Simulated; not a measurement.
# Ti11O24, PBE +U: a self-consistent calculation at fixed positions

Program: an electronic-structure code (development build), plane waves with its own PAW datasets. The cell is a crystal's, with a point defect. It was generated, and needn't be a real material.

## Input

Lengths are in Å, energies in eV and positions fractional. Keys for the starting density, mixing and convergence are left out.

```yaml
crystal:
  lattice:
    - [4.57719145, 4.57719145, 0.0]
    - [-4.57719145, 4.57719145, 0.0]
    - [0.0, 0.0, 8.85686545]
  atoms:
    - { symbol: Ti, position: [0.0, 0.0, 0.333333333] }
    - { symbol: Ti, position: [0.0, 0.0, 0.666666667] }
    - { symbol: Ti, position: [0.5, 0.5, 0.0] }
    - { symbol: Ti, position: [0.5, 0.5, 0.333333333] }
    - { symbol: Ti, position: [0.5, 0.5, 0.666666667] }
    - { symbol: Ti, position: [0.5, 0.0, 0.166666667] }
    - { symbol: Ti, position: [0.5, 0.0, 0.5] }
    - { symbol: Ti, position: [0.5, 0.0, 0.833333333] }
    - { symbol: Ti, position: [0.0, 0.5, 0.166666667] }
    - { symbol: Ti, position: [0.0, 0.5, 0.5] }
    - { symbol: Ti, position: [0.0, 0.5, 0.833333333] }
    - { symbol: O, position: [0.318541007, 0.0, 0.0] }
    - { symbol: O, position: [0.304, 0.0, 0.333333333] }
    - { symbol: O, position: [0.304, 0.0, 0.666666667] }
    - { symbol: O, position: [0.804, 0.5, 0.0] }
    - { symbol: O, position: [0.804, 0.5, 0.333333333] }
    - { symbol: O, position: [0.804, 0.5, 0.666666667] }
    - { symbol: O, position: [0.681458993, 0.0, 0.0], spin: 1.0 }
    - { symbol: O, position: [0.696, 0.0, 0.333333333] }
    - { symbol: O, position: [0.696, 0.0, 0.666666667] }
    - { symbol: O, position: [0.196, 0.5, 0.0] }
    - { symbol: O, position: [0.196, 0.5, 0.333333333] }
    - { symbol: O, position: [0.196, 0.5, 0.666666667] }
    - { symbol: O, position: [0.5, 0.696, 0.166666667] }
    - { symbol: O, position: [0.5, 0.696, 0.5] }
    - { symbol: O, position: [0.5, 0.696, 0.833333333] }
    - { symbol: O, position: [0.0, 0.205478081, 0.174726259], spin: 1.0 }
    - { symbol: O, position: [0.0, 0.196, 0.5] }
    - { symbol: O, position: [0.0, 0.205478081, 0.825273741] }
    - { symbol: O, position: [0.5, 0.304, 0.166666667] }
    - { symbol: O, position: [0.5, 0.304, 0.5] }
    - { symbol: O, position: [0.5, 0.304, 0.833333333] }
    - { symbol: O, position: [0.0, 0.794521919, 0.174726259] }
    - { symbol: O, position: [0.0, 0.804, 0.5] }
    - { symbol: O, position: [0.0, 0.794521919, 0.825273741] }
kpoints:
  mp_grid: { grid: [3, 3, 2], shift: [0.0, 0.0, 0.0] }
magnetization:
  spin_polarized: true
scf:
  occupations: { method: fermi_dirac, width: 0.0261 }
  lower_state_search: full
hamiltonian:
  pseudopotentials: { kind: paw }
  xc: pbe
  hubbard:
    projectors: all-electron-ortho-atomic
    sites: [{ species: O, l: p, u_eff: 7.28 }]
basis:
  ecutwfc: 420
total_charge: -2
```

## Result

- Free energy: -41059.5052 eV per cell, -1173.1287 eV per atom (its zero depends on the PAW datasets)
- Energy extrapolated to zero smearing: -41059.5052 eV per cell
- Valence electrons: 278
- k-points at the start of the run: 10
- Spin: collinear

Electrons near each atom are the smooth valence density's integral over a sphere (radii in Å: Ti 1.40, O 0.95). The spheres may overlap, only waves up to 11 Å⁻¹ are summed, and the values aren't ionic charges. The spin moments are the program's own, from other spheres that don't overlap.

| Atom | Electrons | Spin moment, μB |
|---|---|---|
| Ti 1 | 11.90 | -0.02 |
| Ti 2 | 11.90 | -0.02 |
| Ti 3 | 11.85 | 0.00 |
| Ti 4 | 11.88 | 0.00 |
| Ti 5 | 11.88 | 0.00 |
| Ti 6 | 12.11 | 0.00 |
| Ti 7 | 11.87 | 0.00 |
| Ti 8 | 12.11 | 0.00 |
| Ti 9 | 12.08 | -0.03 |
| Ti 10 | 11.87 | 0.00 |
| Ti 11 | 12.08 | -0.03 |
| O 12 | 5.78 | 0.01 |
| O 13 | 5.89 | 0.02 |
| O 14 | 5.89 | 0.02 |
| O 15 | 5.88 | 0.02 |
| O 16 | 5.89 | 0.01 |
| O 17 | 5.89 | 0.01 |
| O 18 | 5.78 | 0.01 |
| O 19 | 5.89 | 0.02 |
| O 20 | 5.89 | 0.02 |
| O 21 | 5.88 | 0.02 |
| O 22 | 5.89 | 0.01 |
| O 23 | 5.89 | 0.01 |
| O 24 | 5.89 | 0.00 |
| O 25 | 5.89 | 0.00 |
| O 26 | 5.89 | 0.00 |
| O 27 | 5.73 | 0.03 |
| O 28 | 5.88 | 0.00 |
| O 29 | 5.73 | 0.03 |
| O 30 | 5.88 | 0.00 |
| O 31 | 5.89 | 0.00 |
| O 32 | 5.88 | 0.00 |
| O 33 | 5.57 | 0.77 |
| O 34 | 5.90 | 0.00 |
| O 35 | 5.57 | 0.77 |

Long-wave Fourier components of the smooth valence density, as its integral over the cell times exp(-iG·r), in electrons:

| h k l | d, Å | Re | Im |
|---|---|---|---|
| 0 0 1 | 8.857 | -11.8 | 0.00 |
| 0 1 0 | 6.473 | -11.3 | -0.41 |
| 1 0 0 | 6.473 | -11.3 | 0.00 |
| 0 1 1 | 5.226 | -10.3 | -0.23 |
| 0 1 -1 | 5.226 | -10.3 | -0.23 |
| 1 0 1 | 5.226 | -11.6 | 0.00 |
| 1 0 -1 | 5.226 | -11.6 | 0.00 |
| 1 1 0 | 4.577 | -11.3 | -0.44 |
| 1 -1 0 | 4.577 | -11.3 | 0.44 |
| 0 0 2 | 4.428 | -10.3 | 0.00 |
| 1 1 1 | 4.066 | -10.3 | -0.19 |
| 1 1 -1 | 4.066 | -10.3 | -0.19 |
| 1 -1 1 | 4.066 | -10.3 | 0.19 |
| 1 -1 -1 | 4.066 | -10.3 | 0.19 |

This state isn't known to be the ground state.
